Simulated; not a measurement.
# Cd2H4O4, LDA: a self-consistent calculation at fixed positions

Program: an electronic-structure code (development build), plane waves with its own PAW datasets. The cell is strained, with displaced atoms. It was generated, and needn't be a real material.

## Input

Lengths are in Å, energies in eV and positions fractional. Keys for the starting density, mixing and convergence are left out.

```yaml
crystal:
  lattice:
    - [-0.126523, 0.032442, 3.44256]
    - [5.708318, -0.164842, -0.059118]
    - [2.642135, 5.264264, 1.736506]
  atoms:
    - { symbol: Cd, position: [0.850137, 0.853871, 0.298618] }
    - { symbol: Cd, position: [0.154567, 0.152146, 0.699525] }
    - { symbol: H, position: [0.158699, 0.68315, 0.670316] }
    - { symbol: H, position: [0.833744, 0.352714, 0.332453] }
    - { symbol: H, position: [0.832089, 0.498015, 0.001798] }
    - { symbol: O, position: [0.484786, 0.1116, 0.002424] }
    - { symbol: O, position: [0.213556, 0.596185, 0.560719] }
    - { symbol: O, position: [0.784385, 0.165506, 0.426477] }
    - { symbol: H, position: [0.232188, 0.667188, 0.001436] }
    - { symbol: O, position: [0.944743, 0.69872, 0.991298] }
kpoints:
  mp_grid: { grid: [6, 4, 4], shift: [0.5, 0.0, 0.0] }
magnetization:
  spin_polarized: false
scf:
  occupations: { method: fermi_dirac }
  lower_state_search: "off"
hamiltonian:
  pseudopotentials: { kind: paw }
  xc: lda
basis:
  ecutwfc: 420
```

## Result

- Free energy: -18516.9874 eV per cell, -1851.6987 eV per atom (its zero depends on the PAW datasets)
- Energy extrapolated to zero smearing: -18516.9839 eV per cell
- Valence electrons: 68
- k-points at the start of the run: 48
- Spin: not polarised

Electrons near each atom are the smooth valence density's integral over a sphere (radii in Å: Cd 1.40, H 0.66, O 0.95). The spheres may overlap, only waves up to 11 Å⁻¹ are summed, and the values aren't ionic charges.

| Atom | Electrons |
|---|---|
| Cd 1 | 18.68 |
| Cd 2 | 18.65 |
| H 3 | 1.05 |
| H 4 | 1.05 |
| H 5 | 0.64 |
| O 6 | 5.44 |
| O 7 | 5.76 |
| O 8 | 5.77 |
| H 9 | 0.89 |
| O 10 | 5.79 |

Long-wave Fourier components of the smooth valence density, as its integral over the cell times exp(-iG·r), in electrons:

| h k l | d, Å | Re | Im |
|---|---|---|---|
| 0 0 1 | 5.323 | -8.88 | -0.26 |
| 0 1 0 | 5.143 | 19.3 | 0.15 |
| 0 1 1 | 4.909 | 18.7 | 0.14 |
| 1 0 1 | 3.290 | 19.4 | 1.33 |
| 1 0 0 | 3.259 | 18.9 | 0.84 |
| 0 1 -1 | 3.091 | -19.2 | 6.01 |
| 1 -1 0 | 3.007 | 15.5 | -1.91 |
| 0 1 2 | 2.939 | -20.0 | 5.36 |
| 1 1 1 | 2.886 | 12.7 | -1.11 |
| 0 2 1 | 2.848 | 24.8 | 0.43 |
| 1 -1 1 | 2.669 | -4.11 | -12.0 |
| 0 0 2 | 2.662 | -6.16 | 0.51 |
| 0 2 0 | 2.572 | -10.5 | -13.6 |
| 1 -1 -1 | 2.571 | -5.66 | -12.0 |

This state isn't known to be the ground state.
